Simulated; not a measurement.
# NZnLi, Hartree-Fock: a self-consistent calculation at fixed positions

Program: an electronic-structure code (development build), plane waves with its own PAW datasets. The cell is strained, with displaced atoms. It was generated, and needn't be a real material.

## Input

Lengths are in Å, energies in eV and positions fractional. Keys for the starting density, mixing and convergence are left out.

```yaml
crystal:
  lattice:
    - [0.054277, 2.436363, 2.474933]
    - [2.393773, 0.010647, 2.518563]
    - [2.355022, 2.441242, 0.049398]
  atoms:
    - { symbol: "N", position: [0.004301, 0.98688, 0.013011] }
    - { symbol: Zn, position: [0.731011, 0.777897, 0.721414] }
    - { symbol: Li, position: [0.256898, 0.261642, 0.277062] }
kpoints:
  mp_grid: { grid: [4, 4, 4], shift: [0, 0, 0] }
magnetization:
  spin_polarized: false
scf:
  occupations: { method: fermi_dirac }
hamiltonian:
  pseudopotentials: { kind: paw }
  xc: hf
basis:
  ecutwfc: 420
```

## Result

The hybrid ran on the mesh above. Its free energy and density were then corrected to a 7×6×6 mesh, by adding the change that a PBE run showed between the two meshes.

- Free energy: -3861.2944 eV per cell, -1287.0981 eV per atom (its zero depends on the PAW datasets)
- Valence electrons: 20
- k-points at the start of the run: 36
- Spin: not polarised

Electrons near each atom are the smooth valence density's integral over a sphere (radii in Å: N 1.02, Zn 1.40, Li 1.40). The spheres may overlap, only waves up to 11 Å⁻¹ are summed, and the values aren't ionic charges.

| Atom | Electrons |
|---|---|
| N 1 | 5.03 |
| Zn 2 | 11.79 |
| Li 3 | 3.86 |

Long-wave Fourier components of the smooth valence density, as the integral over the cell of the density times exp(-iG·r), in electrons:

| h k l | d, Å | Re | Im |
|---|---|---|---|
| 1 1 1 | 2.834 | 5.01 | -6.49 |
| 0 1 0 | 2.817 | 4.72 | 6.54 |
| 0 0 1 | 2.757 | 1.60 | 5.93 |
| 1 0 0 | 2.749 | 2.31 | 6.15 |
| 1 1 0 | 2.471 | -6.38 | 0.79 |
| 1 0 1 | 2.433 | -6.02 | -2.17 |
| 0 1 1 | 2.346 | -6.29 | 0.37 |
| 2 1 1 | 1.736 | 8.39 | 0.88 |
| 1 2 1 | 1.735 | 8.54 | -0.70 |
| 0 1 -1 | 1.732 | 8.20 | -1.66 |
| 1 1 2 | 1.694 | 7.98 | 0.96 |
| 1 -1 0 | 1.683 | 8.06 | 1.54 |
| 1 0 -1 | 1.669 | 8.20 | -0.10 |
| 2 2 1 | 1.499 | 0.10 | 3.90 |

This state isn't known to be the ground state.
